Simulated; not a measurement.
# O4BrGdBi2, PBEsol +U: a self-consistent calculation at fixed positions

Program: an electronic-structure code (development build), plane waves with its own PAW datasets. The cell is strained, with displaced atoms. It was generated, and needn't be a real material.

## Input

Lengths are in Å, energies in eV and positions fractional. Keys for the starting density, mixing and convergence are left out.

```yaml
crystal:
  lattice:
    - [4.026299, 0.028347, 0.084546]
    - [0.028347, 3.940989, 0.007208]
    - [0.19905, 0.01697, 8.939941]
  atoms:
    - { symbol: O, position: [0.501654, 0.01322, 0.847013] }
    - { symbol: O, position: [0.969329, 0.554735, 0.840298] }
    - { symbol: O, position: [0.521796, 0.025024, 0.154729] }
    - { symbol: O, position: [0.975215, 0.488587, 0.153961] }
    - { symbol: Br, position: [0.044214, 0.959692, 0.479577] }
    - { symbol: Gd, position: [0.009035, 0.972537, 0.020383], spin: 0.84 }
    - { symbol: Bi, position: [0.508816, 0.532976, 0.729465] }
    - { symbol: Bi, position: [0.452901, 0.537499, 0.30289] }
kpoints:
  mp_grid: { grid: [5, 5, 2], shift: [0.5, 0.0, 0.0] }
magnetization:
  spin_polarized: true
scf:
  occupations: { method: cold, width: 0.1038 }
hamiltonian:
  pseudopotentials: { kind: paw }
  xc: pbesol
  hubbard:
    projectors: all-electron-ortho-atomic
    sites: [{ species: Gd, l: f, u: 5.59, j: 0.82 }]
    double_counting: amf
basis:
  ecutwfc: 420
```

## Result

- Free energy: -38701.7969 eV per cell, -4837.7246 eV per atom (its zero depends on the PAW datasets)
- Energy extrapolated to zero smearing: -38701.7969 eV per cell
- Valence electrons: 79
- k-points at the start of the run: 26
- Spin: collinear
- Total spin moment of the cell: about 1.0 μB

Electrons near each atom are the smooth valence density's integral over a sphere (radii in Å: O 0.95, Br 1.40, Gd 1.40, Bi 1.40). The spheres may overlap, only waves up to 11 Å⁻¹ are summed, and the values aren't ionic charges. The spin moments are the program's own, from other spheres that don't overlap.

| Atom | Electrons | Spin moment, μB |
|---|---|---|
| O 1 | 5.63 | 0.00 |
| O 2 | 5.64 | 0.00 |
| O 3 | 5.62 | 0.01 |
| O 4 | 5.62 | 0.01 |
| Br 5 | 6.10 | 0.00 |
| Gd 6 | 15.78 | 0.96 |
| Bi 7 | 12.77 | 0.00 |
| Bi 8 | 12.60 | 0.00 |

Eigenvalues of the Hubbard occupation matrices (spin up; spin down):

- Gd 6 4f: 0.01 0.01 0.01 1.00 1.00 1.00 1.00; 0.01 0.01 0.01 0.03 1.00 1.00 1.00

Long-wave Fourier components of the smooth valence density, as its integral over the cell times exp(-iG·r), in electrons:

| h k l | d, Å | Re | Im |
|---|---|---|---|
| 0 0 1 | 8.934 | 17.1 | -2.20 |
| 0 0 2 | 4.467 | -9.18 | 1.49 |
| 1 0 0 | 4.023 | -2.70 | -1.71 |
| 0 1 0 | 3.941 | -2.44 | 7.68 |
| 1 0 1 | 3.729 | 9.45 | -0.15 |
| 1 0 -1 | 3.610 | 15.1 | 5.29 |
| 0 1 1 | 3.610 | 11.1 | -2.17 |
| 0 1 -1 | 3.601 | 14.0 | 2.46 |
| 1 0 2 | 3.056 | 28.3 | -5.63 |
| 0 0 3 | 2.978 | -1.00 | -8.31 |
| 0 1 2 | 2.960 | 23.4 | -4.75 |
| 0 1 -2 | 2.950 | 28.1 | 3.41 |
| 1 0 -2 | 2.927 | 23.3 | 3.81 |
| 1 1 0 | 2.835 | 9.85 | 0.98 |

This state isn't known to be the ground state.
